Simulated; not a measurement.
# In3Tm, a composed functional +U: a self-consistent calculation at fixed positions

Program: an electronic-structure code (development build), plane waves with its own PAW datasets. The cell matches entry 1539395 of the Crystallography Open Database, at 1.015 times its volume per atom.

## Input

Lengths are in Å, energies in eV and positions fractional. Keys for the starting density, mixing and convergence are left out.

```yaml
crystal:
  lattice:
    - [4.57213164, 0.0, 0.0]
    - [0.0, 4.57213164, 0.0]
    - [0.0, 0.0, 4.57213164]
  symmetry: { detect: false, time_reversal: true }
  atoms:
    - { symbol: In, position: [0.0, 0.5, 0.5] }
    - { symbol: In, position: [0.5, 0.0, 0.5] }
    - { symbol: In, position: [0.5, 0.5, 0.0] }
    - { symbol: Tm, position: [0.0, 0.0, 0.0] }
kpoints:
  mp_grid: { grid: [4, 4, 4], shift: [0.0, 0.0, 0.0] }
magnetization:
  spin_polarized: false
scf:
  occupations: { method: gaussian, width: 0.015 }
hamiltonian:
  pseudopotentials: { kind: paw }
  xc: { exchange: { rpw86: 0.39, rpbe: 0.61 }, correlation: lda }
  hubbard:
    projectors: all-electron-ortho-atomic
    sites: [{ species: Tm, l: f, u_eff: 4.68 }]
basis:
  ecutwfc: 420
```

## Result

- Free energy: -30057.0927 eV per cell, -7514.2732 eV per atom (its zero depends on the PAW datasets)
- Energy extrapolated to zero smearing: -30057.0916 eV per cell
- Valence electrons: 62
- k-points at the start of the run: 36
- Spin: not polarised

Electrons near each atom are the smooth valence density's integral over a sphere (radii in Å: In 1.40, Tm 1.40). The spheres may overlap, only waves up to 11 Å⁻¹ are summed, and the values aren't ionic charges.

| Atom | Electrons |
|---|---|
| In 1 | 11.57 |
| In 2 | 11.57 |
| In 3 | 11.57 |
| Tm 4 | 20.93 |

Eigenvalues of the Hubbard occupation matrices (for one spin):

- Tm 4 4f: 0.38 0.99 0.99 1.00 1.00 1.00 1.00

Long-wave Fourier components of the smooth valence density, as its integral over the cell times exp(-iG·r), in electrons:

| h k l | d, Å | Re | Im |
|---|---|---|---|
| 0 0 1 | 4.572 | 9.04 | 0.00 |
| 0 1 0 | 4.572 | 9.04 | 0.00 |
| 1 0 0 | 4.572 | 9.03 | 0.00 |
| 0 1 1 | 3.233 | 8.31 | 0.00 |
| 0 1 -1 | 3.233 | 8.31 | 0.00 |
| 1 0 1 | 3.233 | 8.30 | 0.00 |
| 1 0 -1 | 3.233 | 8.30 | 0.00 |
| 1 1 0 | 3.233 | 8.30 | 0.00 |
| 1 -1 0 | 3.233 | 8.30 | 0.00 |
| 1 1 1 | 2.640 | 34.6 | 0.00 |
| 1 1 -1 | 2.640 | 34.6 | 0.00 |
| 1 -1 1 | 2.640 | 34.6 | 0.00 |
| 1 -1 -1 | 2.640 | 34.6 | 0.00 |
| 0 0 2 | 2.286 | 30.1 | 0.00 |

This state isn't known to be the ground state.
